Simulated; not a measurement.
# Se2Ni3, a composed functional: a self-consistent calculation at fixed positions

Program: an electronic-structure code (development build), plane waves with its own PAW datasets. The cell matches entry 1537620 of the Crystallography Open Database, at 0.987 times its volume per atom.

## Input

Lengths are in Å, energies in eV and positions fractional. Keys for the starting density, mixing and convergence are left out.

```yaml
crystal:
  lattice:
    - [4.22180155, 0.0, 0.0]
    - [-0.04789355, 4.22153271, 0.0]
    - [-0.04789355, -0.04844119, 4.22125391]
  atoms:
    - { symbol: Se, position: [0.25, 0.25, 0.25], spin: 0.0 }
    - { symbol: Se, position: [0.75, 0.75, 0.75], spin: 0.0 }
    - { symbol: Ni, position: [0.5, 0.25, 0.75], spin: 2.0 }
    - { symbol: Ni, position: [0.75, 0.5, 0.25], spin: -2.0 }
    - { symbol: Ni, position: [0.25, 0.75, 0.5], spin: 2.0 }
kpoints:
  mp_grid: { grid: [4, 4, 4], shift: [0, 0, 0] }
magnetization:
  spin_polarized: true
scf:
  occupations: { method: fermi_dirac, width: 0.0963 }
hamiltonian:
  pseudopotentials: { kind: paw }
  xc: { exchange: pbe, correlation: pbe, exx: { coeff: 0.209 } }
basis:
  ecutwfc: 420
```

## Result

- Free energy: -28456.1623 eV per cell, -5691.2325 eV per atom (its zero depends on the PAW datasets)
- Energy extrapolated to zero smearing: -28456.1569 eV per cell
- Valence electrons: 86
- k-points at the start of the run: 24
- Spin: collinear
- Total spin moment of the cell: about 0.7 μB

Electrons near each atom are the smooth valence density's integral over a sphere (radii in Å: Se 1.40, Ni 1.38). The spheres may overlap, only waves up to 11 Å⁻¹ are summed, and the values aren't ionic charges. The spin moments are the program's own, from other spheres that don't overlap.

| Atom | Electrons | Spin moment, μB |
|---|---|---|
| Se 1 | 15.46 | 0.03 |
| Se 2 | 15.46 | 0.03 |
| Ni 3 | 18.05 | 0.63 |
| Ni 4 | 18.04 | -0.64 |
| Ni 5 | 18.05 | 0.63 |

Long-wave Fourier components of the smooth valence density, as its integral over the cell times exp(-iG·r), in electrons:

| h k l | d, Å | Re | Im |
|---|---|---|---|
| 0 1 0 | 4.221 | -15.4 | 0.00 |
| 0 0 1 | 4.221 | -15.4 | 0.01 |
| 1 0 0 | 4.221 | -15.4 | -0.01 |
| 0 1 -1 | 3.002 | 8.04 | -27.3 |
| 1 -1 0 | 3.002 | 8.04 | -27.3 |
| 1 0 -1 | 3.002 | 8.03 | 27.2 |
| 0 1 1 | 2.968 | -7.96 | -0.02 |
| 1 1 0 | 2.968 | -7.96 | 0.02 |
| 1 0 1 | 2.968 | -7.94 | 0.00 |
| 1 -1 1 | 2.446 | 12.2 | 0.00 |
| 1 1 -1 | 2.446 | 12.2 | 0.00 |
| 1 -1 -1 | 2.446 | 12.2 | 0.00 |
| 1 1 1 | 2.410 | -36.1 | 0.00 |
| 0 2 0 | 2.111 | -27.4 | 0.00 |

This state isn't known to be the ground state.
